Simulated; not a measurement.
# Fe2TiSn, HSE06: a self-consistent calculation at fixed positions

Program: an electronic-structure code (development build), plane waves with its own PAW datasets. The cell is strained, with displaced atoms. It was generated, and needn't be a real material.

## Input

Lengths are in Å, energies in eV and positions fractional. Keys for the starting density, mixing and convergence are left out.

```yaml
crystal:
  lattice:
    - [0.024972, 3.046909, 3.019972]
    - [2.962981, 0.026199, 3.018745]
    - [3.02613, 3.108831, -0.036949]
  atoms:
    - { symbol: Fe, position: [0.205512, 0.296045, 0.239], spin: 4.0 }
    - { symbol: Fe, position: [0.726271, 0.727006, 0.707395], spin: 4.0 }
    - { symbol: Ti, position: [0.52259, 0.490074, 0.481], spin: 1.0 }
    - { symbol: Sn, position: [0.032426, 0.0078, 0.015299] }
kpoints:
  mp_grid: { grid: [5, 5, 5], shift: [0, 0, 0] }
magnetization:
  spin_polarized: true
scf:
  occupations: { method: fermi_dirac }
hamiltonian:
  pseudopotentials: { kind: paw }
  xc: hse06
basis:
  ecutwfc: 420
```

## Result

- Free energy: -17484.7726 eV per cell, -4371.1932 eV per atom (its zero depends on the PAW datasets)
- Energy extrapolated to zero smearing: -17484.7579 eV per cell
- Valence electrons: 58
- k-points at the start of the run: 63
- Spin: collinear
- Total spin moment of the cell: about 3.9 μB

Electrons near each atom are the smooth valence density's integral over a sphere (radii in Å: Fe 1.40, Ti 1.40, Sn 1.40). The spheres may overlap, only waves up to 11 Å⁻¹ are summed, and the values aren't ionic charges. The spin moments are the program's own, from other spheres that don't overlap.

| Atom | Electrons | Spin moment, μB |
|---|---|---|
| Fe 1 | 16.00 | 2.73 |
| Fe 2 | 16.04 | 2.63 |
| Ti 3 | 11.26 | -0.88 |
| Sn 4 | 12.85 | 0.00 |

Long-wave Fourier components of the smooth valence density, as the integral over the cell of the density times exp(-iG·r), in electrons:

| h k l | d, Å | Re | Im |
|---|---|---|---|
| 0 0 1 | 3.558 | -1.38 | -2.30 |
| 1 1 1 | 3.501 | 6.42 | -1.58 |
| 1 0 0 | 3.463 | 2.52 | -0.31 |
| 0 1 0 | 3.460 | -4.29 | -0.58 |
| 1 0 1 | 3.064 | -6.10 | -11.4 |
| 1 1 0 | 3.038 | -7.23 | -5.93 |
| 0 1 1 | 2.981 | -6.41 | -1.93 |
| 0 1 -1 | 2.169 | 28.6 | -4.34 |
| 1 1 2 | 2.168 | 25.4 | 6.16 |
| 2 1 1 | 2.145 | 25.2 | 5.29 |
| 1 0 -1 | 2.141 | 28.3 | -1.13 |
| 1 2 1 | 2.115 | 25.5 | 2.06 |
| 1 -1 0 | 2.106 | 26.7 | 2.91 |
| 1 0 2 | 1.865 | 1.77 | -1.15 |

This state isn't known to be the ground state.
